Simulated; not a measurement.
# Pt3Pr, PBE: a self-consistent calculation at fixed positions

Program: an electronic-structure code (development build), plane waves with its own PAW datasets. The cell is a known structure type with other elements put in, then strained and with its atoms displaced. It was generated, and needn't be a real material.

## Input

Lengths are in Å, energies in eV and positions fractional. Keys for the starting density, mixing and convergence are left out.

```yaml
crystal:
  lattice:
    - [4.146633, 0.00595, -0.030914]
    - [0.00595, 4.183958, -0.036505]
    - [-0.030914, -0.036505, 4.12716]
  atoms:
    - { symbol: Pt, position: [0.028493, 0.485222, 0.507726] }
    - { symbol: Pt, position: [0.49199, 0.970026, 0.485219] }
    - { symbol: Pt, position: [0.515198, 0.477258, 0.028174] }
    - { symbol: Pr, position: [0.996574, 0.025278, 0.984188] }
kpoints:
  mp_grid: { grid: [4, 4, 4], shift: [0.0, 0.0, 0.0] }
magnetization:
  spin_polarized: false
scf:
  occupations: { method: fermi_dirac }
  lower_state_search: "off"
hamiltonian:
  pseudopotentials: { kind: paw }
  xc: pbe
basis:
  ecutwfc: 420
```

## Result

- Free energy: -44506.5705 eV per cell, -11126.6426 eV per atom (its zero depends on the PAW datasets)
- Energy extrapolated to zero smearing: -44506.3780 eV per cell
- Valence electrons: 67
- k-points at the start of the run: 36
- Spin: not polarised

Electrons near each atom are the smooth valence density's integral over a sphere (radii in Å: Pt 1.40, Pr 1.40). The spheres may overlap, only waves up to 11 Å⁻¹ are summed, and the values aren't ionic charges.

| Atom | Electrons |
|---|---|
| Pt 1 | 17.01 |
| Pt 2 | 17.00 |
| Pt 3 | 17.01 |
| Pr 4 | 10.68 |

Long-wave Fourier components of the smooth valence density, as its integral over the cell times exp(-iG·r), in electrons:

| h k l | d, Å | Re | Im |
|---|---|---|---|
| 0 1 0 | 4.184 | -5.73 | -1.99 |
| 1 0 0 | 4.146 | -5.73 | -1.63 |
| 0 0 1 | 4.126 | -5.77 | -2.19 |
| 0 1 -1 | 2.964 | -4.96 | -4.29 |
| 1 1 0 | 2.949 | -4.98 | -1.87 |
| 1 0 -1 | 2.947 | -5.16 | -0.35 |
| 1 -1 0 | 2.941 | -5.15 | 2.78 |
| 0 1 1 | 2.912 | -4.84 | -2.45 |
| 1 0 1 | 2.903 | -4.72 | 7.36 |
| 1 1 -1 | 2.426 | 29.0 | 1.94 |
| 1 -1 1 | 2.397 | 27.6 | -5.40 |
| 1 -1 -1 | 2.393 | 28.4 | -4.00 |
| 1 1 1 | 2.373 | 27.9 | 0.39 |
| 0 2 0 | 2.092 | 22.3 | 4.94 |

This state isn't known to be the ground state.
